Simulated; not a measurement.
# SHI, BLYP: a self-consistent calculation at fixed positions

Program: an electronic-structure code (development build), plane waves with its own PAW datasets. The system is an isolated atom, molecule or cluster in a periodic box.

## Input

Lengths are in Å, energies in eV and positions fractional. Keys for the starting density, mixing and convergence are left out.

```yaml
crystal:
  lattice:
    - [9.35637, 0.0, 0.0]
    - [0.0, 11.264742, 0.0]
    - [0.0, 0.0, 10.185953]
  atoms:
    - { symbol: S, position: [0.532465053, 0.611670676, 0.449537308] }
    - { symbol: H, position: [0.467534947, 0.609044513, 0.570542915] }
    - { symbol: I, position: [0.528722823, 0.388329324, 0.429457085] }
kpoints:
  mp_grid: { grid: [1, 1, 1], shift: [0.0, 0.0, 0.0] }
magnetization:
  spin_polarized: false
scf:
  occupations: { method: fixed }
  lower_state_search: "off"
hamiltonian:
  pseudopotentials: { kind: paw }
  xc: blyp
basis:
  ecutwfc: 420
```

## Result

- Free energy: -8453.0999 eV per cell, -2817.7000 eV per atom (its zero depends on the PAW datasets)
- Valence electrons: 24
- k-points at the start of the run: 1
- Spin: not polarised

Electrons near each atom are the smooth valence density's integral over a sphere (radii in Å: S 1.32, H 0.66, I 1.40). The spheres may overlap, only waves up to 11 Å⁻¹ are summed, and the values aren't ionic charges.

| Atom | Electrons |
|---|---|
| S 1 | 5.28 |
| H 2 | 0.73 |
| I 3 | 14.98 |

Long-wave Fourier components of the smooth valence density, as its integral over the cell times exp(-iG·r), in electrons:

| h k l | d, Å | Re | Im |
|---|---|---|---|
| 0 1 0 | 11.265 | -17.5 | -6.27 |
| 0 0 1 | 10.186 | -20.7 | -8.28 |
| 1 0 0 | 9.356 | -21.9 | 3.80 |
| 0 1 1 | 7.555 | 11.7 | 11.3 |
| 0 1 -1 | 7.555 | 18.5 | -0.80 |
| 1 1 0 | 7.197 | 17.2 | 3.12 |
| 1 -1 0 | 7.197 | 14.8 | -8.67 |
| 1 0 1 | 6.891 | 20.4 | 4.29 |
| 1 0 -1 | 6.891 | 17.4 | -10.9 |
| 1 1 1 | 5.878 | -12.8 | -8.63 |
| 1 1 -1 | 5.878 | -16.9 | 3.50 |
| 1 -1 1 | 5.878 | -17.1 | 2.34 |
| 1 -1 -1 | 5.878 | -8.57 | 12.4 |
| 0 2 0 | 5.632 | 3.37 | 8.78 |

This state isn't known to be the ground state.
